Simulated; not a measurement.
# GeBaCd2Se4, PBE: a self-consistent calculation at fixed positions

Program: an electronic-structure code (development build), plane waves with its own PAW datasets. The cell is a known structure type with other elements put in, then strained and with its atoms displaced. It was generated, and needn't be a real material.

## Input

Lengths are in Å, energies in eV and positions fractional. Keys for the starting density, mixing and convergence are left out.

```yaml
crystal:
  lattice:
    - [-3.349331, 3.615319, 4.166899]
    - [3.385183, -3.671706, 4.247183]
    - [3.634989, 3.949302, -4.216522]
  atoms:
    - { symbol: Ge, position: [0.49346, 0.481619, 0.996395] }
    - { symbol: Ba, position: [0.052748, 0.048067, 0.052741] }
    - { symbol: Cd, position: [0.700568, 0.197541, 0.490819] }
    - { symbol: Cd, position: [0.281191, 0.794669, 0.527648] }
    - { symbol: Se, position: [0.850151, 0.82551, 0.380117] }
    - { symbol: Se, position: [0.48312, 0.442658, 0.593045] }
    - { symbol: Se, position: [0.15322, 0.481581, 0.987826] }
    - { symbol: Se, position: [0.532592, 0.153885, 0.994835] }
kpoints:
  mp_grid: { grid: [3, 4, 4], shift: [0.0, 0.0, 0.5] }
magnetization:
  spin_polarized: false
scf:
  occupations: { method: fermi_dirac }
  lower_state_search: "off"
hamiltonian:
  pseudopotentials: { kind: paw }
  xc: pbe
basis:
  ecutwfc: 420
```

## Result

- Free energy: -48633.5595 eV per cell, -6079.1949 eV per atom (its zero depends on the PAW datasets)
- Energy extrapolated to zero smearing: -48633.5066 eV per cell
- Valence electrons: 128
- k-points at the start of the run: 24
- Spin: not polarised

Electrons near each atom are the smooth valence density's integral over a sphere (radii in Å: Ge 1.40, Ba 1.40, Cd 1.40, Se 1.40). The spheres may overlap, only waves up to 11 Å⁻¹ are summed, and the values aren't ionic charges.

| Atom | Electrons |
|---|---|
| Ge 1 | 13.37 |
| Ba 2 | 7.36 |
| Cd 3 | 18.80 |
| Cd 4 | 18.70 |
| Se 5 | 15.05 |
| Se 6 | 15.15 |
| Se 7 | 15.20 |
| Se 8 | 15.23 |

Long-wave Fourier components of the smooth valence density, as its integral over the cell times exp(-iG·r), in electrons:

| h k l | d, Å | Re | Im |
|---|---|---|---|
| 0 1 -1 | 5.657 | -23.4 | -7.28 |
| 1 0 0 | 5.580 | -26.0 | -2.11 |
| 0 1 0 | 5.408 | -7.89 | -8.81 |
| 1 0 -1 | 5.358 | -10.1 | -2.16 |
| 0 0 1 | 5.344 | -9.88 | -0.27 |
| 1 -1 0 | 4.947 | -5.22 | -5.11 |
| 1 1 -1 | 4.207 | -35.0 | -5.39 |
| 1 -1 1 | 3.773 | 11.8 | 0.84 |
| 1 -1 -1 | 3.502 | 11.1 | 11.5 |
| 1 1 -2 | 3.310 | 39.7 | 44.6 |
| 1 1 0 | 3.301 | 30.2 | 36.1 |
| 0 2 -1 | 3.230 | 40.5 | -27.5 |
| 0 1 -2 | 3.189 | 0.08 | -24.2 |
| 2 0 -1 | 3.180 | 31.6 | -29.7 |

This state isn't known to be the ground state.
